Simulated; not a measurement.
# V2F6K2, r2SCAN: a self-consistent calculation at fixed positions

Program: an electronic-structure code (development build), plane waves with its own PAW datasets. The cell matches entry 4344527 of the Crystallography Open Database, at 0.970 times its volume per atom.

## Input

Lengths are in Å, energies in eV and positions fractional. Keys for the starting density, mixing and convergence are left out.

```yaml
crystal:
  lattice:
    - [4.08943498, 4.08943498, 0.0]
    - [0.0, 4.08943498, 4.08943498]
    - [4.08943498, 0.0, 4.08943498]
  atoms:
    - { symbol: V, position: [0.25, 0.25, 0.25] }
    - { symbol: V, position: [0.75, 0.75, 0.75] }
    - { symbol: F, position: [0.0, 0.5, 0.5] }
    - { symbol: F, position: [0.5, 0.0, 0.0] }
    - { symbol: F, position: [0.0, 0.5, 0.0] }
    - { symbol: F, position: [0.5, 0.0, 0.5] }
    - { symbol: F, position: [0.0, 0.0, 0.5] }
    - { symbol: F, position: [0.5, 0.5, 0.0] }
    - { symbol: K, position: [0.0, 0.0, 0.0] }
    - { symbol: K, position: [0.5, 0.5, 0.5] }
kpoints:
  mp_grid: { grid: [4, 4, 4], shift: [0.0, 0.0, 0.0] }
magnetization:
  spin_polarized: true
scf:
  occupations: { method: cold, width: 0.0166 }
hamiltonian:
  pseudopotentials: { kind: paw }
  xc: r2scan
basis:
  ecutwfc: 500
```

## Result

- Free energy: -13791.1981 eV per cell, -1379.1198 eV per atom (its zero depends on the PAW datasets)
- Energy extrapolated to zero smearing: -13791.1981 eV per cell
- Valence electrons: 86
- k-points at the start of the run: 36 (the crystal's symmetry wasn't imposed)
- Spin: collinear
- Total spin moment of the cell: about 0.0 μB

Electrons near each atom are the smooth valence density's integral over a sphere (radii in Å: V 1.40, F 0.96, K 1.40). The spheres may overlap, only waves up to 11 Å⁻¹ are summed, and the values aren't ionic charges. The spin moments are the program's own, from other spheres that don't overlap.

| Atom | Electrons | Spin moment, μB |
|---|---|---|
| V 1 | 12.46 | -2.22 |
| V 2 | 12.46 | 2.22 |
| F 3 | 6.78 | 0.00 |
| F 4 | 6.78 | 0.00 |
| F 5 | 6.78 | 0.00 |
| F 6 | 6.78 | 0.00 |
| F 7 | 6.78 | 0.00 |
| F 8 | 6.78 | 0.00 |
| K 9 | 7.83 | 0.00 |
| K 10 | 7.83 | 0.00 |

Long-wave Fourier components of the smooth valence density, as its integral over the cell times exp(-iG·r), in electrons:

| h k l | d, Å | Re | Im |
|---|---|---|---|
| 0 1 1 | 4.089 | -19.7 | 0.00 |
| 1 0 1 | 4.089 | -19.7 | 0.00 |
| 1 1 0 | 4.089 | -19.7 | 0.00 |
| 0 1 -1 | 2.892 | 15.3 | 0.00 |
| 1 0 -1 | 2.892 | 15.3 | 0.00 |
| 1 1 2 | 2.892 | 15.3 | 0.00 |
| 1 2 1 | 2.892 | 15.3 | 0.00 |
| 1 -1 0 | 2.892 | 15.3 | 0.00 |
| 2 1 1 | 2.892 | 15.3 | 0.00 |
| 0 0 2 | 2.361 | 22.0 | 0.00 |
| 0 2 0 | 2.361 | 22.0 | 0.00 |
| 2 0 0 | 2.361 | 22.0 | 0.00 |
| 2 2 2 | 2.361 | 22.0 | 0.00 |
| 0 2 2 | 2.045 | 42.8 | 0.00 |

This state isn't known to be the ground state.
